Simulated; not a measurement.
# Ce4As4Pd4, PBE: a self-consistent calculation at fixed positions

Program: an electronic-structure code (development build), plane waves with its own PAW datasets. The cell is a known structure type with other elements put in, then strained and with its atoms displaced. It was generated, and needn't be a real material.

## Input

Lengths are in Å, energies in eV and positions fractional. Keys for the starting density, mixing and convergence are left out.

```yaml
crystal:
  lattice:
    - [7.954065, -0.079265, -0.055235]
    - [-0.045319, 4.282494, 0.040596]
    - [-0.053991, 0.069405, 7.654945]
  atoms:
    - { symbol: Ce, position: [0.003903, 0.261646, 0.724487] }
    - { symbol: Ce, position: [0.500209, 0.702404, 0.203583] }
    - { symbol: Ce, position: [0.494665, 0.260466, 0.762981] }
    - { symbol: Ce, position: [0.003316, 0.746526, 0.297729] }
    - { symbol: As, position: [0.234003, 0.239622, 0.108082] }
    - { symbol: As, position: [0.26503, 0.775377, 0.573765] }
    - { symbol: As, position: [0.741294, 0.187166, 0.416242] }
    - { symbol: As, position: [0.749209, 0.742564, 0.908407] }
    - { symbol: Pd, position: [0.270745, 0.218517, 0.423785] }
    - { symbol: Pd, position: [0.235325, 0.734312, 0.926196] }
    - { symbol: Pd, position: [0.790335, 0.227819, 0.066345] }
    - { symbol: Pd, position: [0.730672, 0.7426, 0.576199] }
kpoints:
  mp_grid: { grid: [3, 4, 3], shift: [0.0, 0.5, 0.0] }
magnetization:
  spin_polarized: false
scf:
  occupations: { method: fermi_dirac }
  lower_state_search: "off"
hamiltonian:
  pseudopotentials: { kind: paw }
  xc: pbe
basis:
  ecutwfc: 420
```

## Result

- Free energy: -73630.3865 eV per cell, -6135.8655 eV per atom (its zero depends on the PAW datasets)
- Energy extrapolated to zero smearing: -73629.8655 eV per cell
- Valence electrons: 180
- k-points at the start of the run: 18
- Spin: not polarised

Electrons near each atom are the smooth valence density's integral over a sphere (radii in Å: Ce 1.40, As 1.40, Pd 1.40). The spheres may overlap, only waves up to 11 Å⁻¹ are summed, and the values aren't ionic charges.

| Atom | Electrons |
|---|---|
| Ce 1 | 9.29 |
| Ce 2 | 9.31 |
| Ce 3 | 9.30 |
| Ce 4 | 9.33 |
| As 5 | 14.30 |
| As 6 | 14.46 |
| As 7 | 14.36 |
| As 8 | 14.31 |
| Pd 9 | 17.66 |
| Pd 10 | 17.38 |
| Pd 11 | 17.39 |
| Pd 12 | 17.55 |

Long-wave Fourier components of the smooth valence density, as its integral over the cell times exp(-iG·r), in electrons:

| h k l | d, Å | Re | Im |
|---|---|---|---|
| 1 0 0 | 7.952 | 0.80 | -1.12 |
| 0 0 1 | 7.653 | -2.30 | -0.53 |
| 1 0 -1 | 5.553 | 7.64 | 3.20 |
| 1 0 1 | 5.477 | 0.09 | -0.85 |
| 0 1 0 | 4.281 | 6.30 | 0.86 |
| 2 0 0 | 3.976 | -72.5 | 2.73 |
| 0 0 2 | 3.827 | 30.0 | -0.04 |
| 1 -1 0 | 3.802 | 2.86 | 4.73 |
| 0 1 1 | 3.766 | -30.6 | -4.38 |
| 1 1 0 | 3.738 | 0.05 | -2.23 |
| 0 1 -1 | 3.708 | 16.5 | 3.67 |
| 2 0 -1 | 3.548 | -1.87 | 0.27 |
| 2 0 1 | 3.509 | 4.84 | 1.66 |
| 1 0 -2 | 3.467 | -0.85 | 0.90 |

This state isn't known to be the ground state.
